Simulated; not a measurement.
# Cu2Ni4S8, r2SCAN: a self-consistent calculation at fixed positions

Program: an electronic-structure code (development build), plane waves with its own PAW datasets. The cell is a known structure type with other elements put in, at an estimated volume. It was generated, and needn't be a real material.

## Input

Lengths are in Å, energies in eV and positions fractional. Keys for the starting density, mixing and convergence are left out.

```yaml
crystal:
  lattice:
    - [0.0, 4.788001, 4.788001]
    - [4.788001, 0.0, 4.788001]
    - [4.788001, 4.788001, 0.0]
  atoms:
    - { symbol: Cu, position: [0.0, 0.0, 0.0] }
    - { symbol: Cu, position: [0.25, 0.25, 0.25] }
    - { symbol: Ni, position: [0.625, 0.625, 0.625] }
    - { symbol: Ni, position: [0.125, 0.625, 0.625] }
    - { symbol: Ni, position: [0.625, 0.625, 0.125] }
    - { symbol: Ni, position: [0.625, 0.125, 0.625] }
    - { symbol: S, position: [0.384, 0.384, 0.384] }
    - { symbol: S, position: [0.402, 0.866, 0.866] }
    - { symbol: S, position: [0.384, 0.384, 0.848] }
    - { symbol: S, position: [0.866, 0.402, 0.866] }
    - { symbol: S, position: [0.848, 0.384, 0.384] }
    - { symbol: S, position: [0.866, 0.866, 0.866] }
    - { symbol: S, position: [0.384, 0.848, 0.384] }
    - { symbol: S, position: [0.866, 0.866, 0.402] }
kpoints:
  mp_grid: { grid: [3, 3, 3], shift: [0.0, 0.0, 0.0] }
magnetization:
  spin_polarized: false
scf:
  occupations: { method: fermi_dirac }
  lower_state_search: "off"
hamiltonian:
  pseudopotentials: { kind: paw }
  xc: r2scan
basis:
  ecutwfc: 500
```

## Result

- Free energy: -43896.0018 eV per cell, -3135.4287 eV per atom (its zero depends on the PAW datasets)
- Energy extrapolated to zero smearing: -43895.8460 eV per cell
- Valence electrons: 158
- k-points at the start of the run: 4
- Spin: not polarised

Electrons near each atom are the smooth valence density's integral over a sphere (radii in Å: Cu 1.40, Ni 1.38, S 1.32). The spheres may overlap, only waves up to 11 Å⁻¹ are summed, and the values aren't ionic charges.

| Atom | Electrons |
|---|---|
| Cu 1 | 18.91 |
| Cu 2 | 18.91 |
| Ni 3 | 17.93 |
| Ni 4 | 17.93 |
| Ni 5 | 17.93 |
| Ni 6 | 17.93 |
| S 7 | 5.43 |
| S 8 | 5.43 |
| S 9 | 5.43 |
| S 10 | 5.43 |
| S 11 | 5.43 |
| S 12 | 5.43 |
| S 13 | 5.43 |
| S 14 | 5.43 |

Long-wave Fourier components of the smooth valence density, as its integral over the cell times exp(-iG·r), in electrons:

| h k l | d, Å | Re | Im |
|---|---|---|---|
| 0 0 1 | 5.529 | -8.00 | 8.00 |
| 0 1 0 | 5.529 | -8.00 | 8.00 |
| 1 0 0 | 5.529 | -8.00 | 8.00 |
| 1 1 1 | 5.529 | -8.00 | -8.00 |
| 0 1 -1 | 3.386 | 30.8 | 0.00 |
| 1 0 -1 | 3.386 | 30.8 | 0.00 |
| 1 1 2 | 3.386 | 30.8 | 0.00 |
| 1 2 1 | 3.386 | 30.8 | 0.00 |
| 1 -1 0 | 3.386 | 30.8 | 0.00 |
| 2 1 1 | 3.386 | 30.8 | 0.00 |
| 0 1 2 | 2.887 | 32.7 | 32.7 |
| 0 2 1 | 2.887 | 32.7 | 32.7 |
| 1 0 2 | 2.887 | 32.7 | 32.7 |
| 1 1 -1 | 2.887 | 32.7 | -32.7 |

This state isn't known to be the ground state.
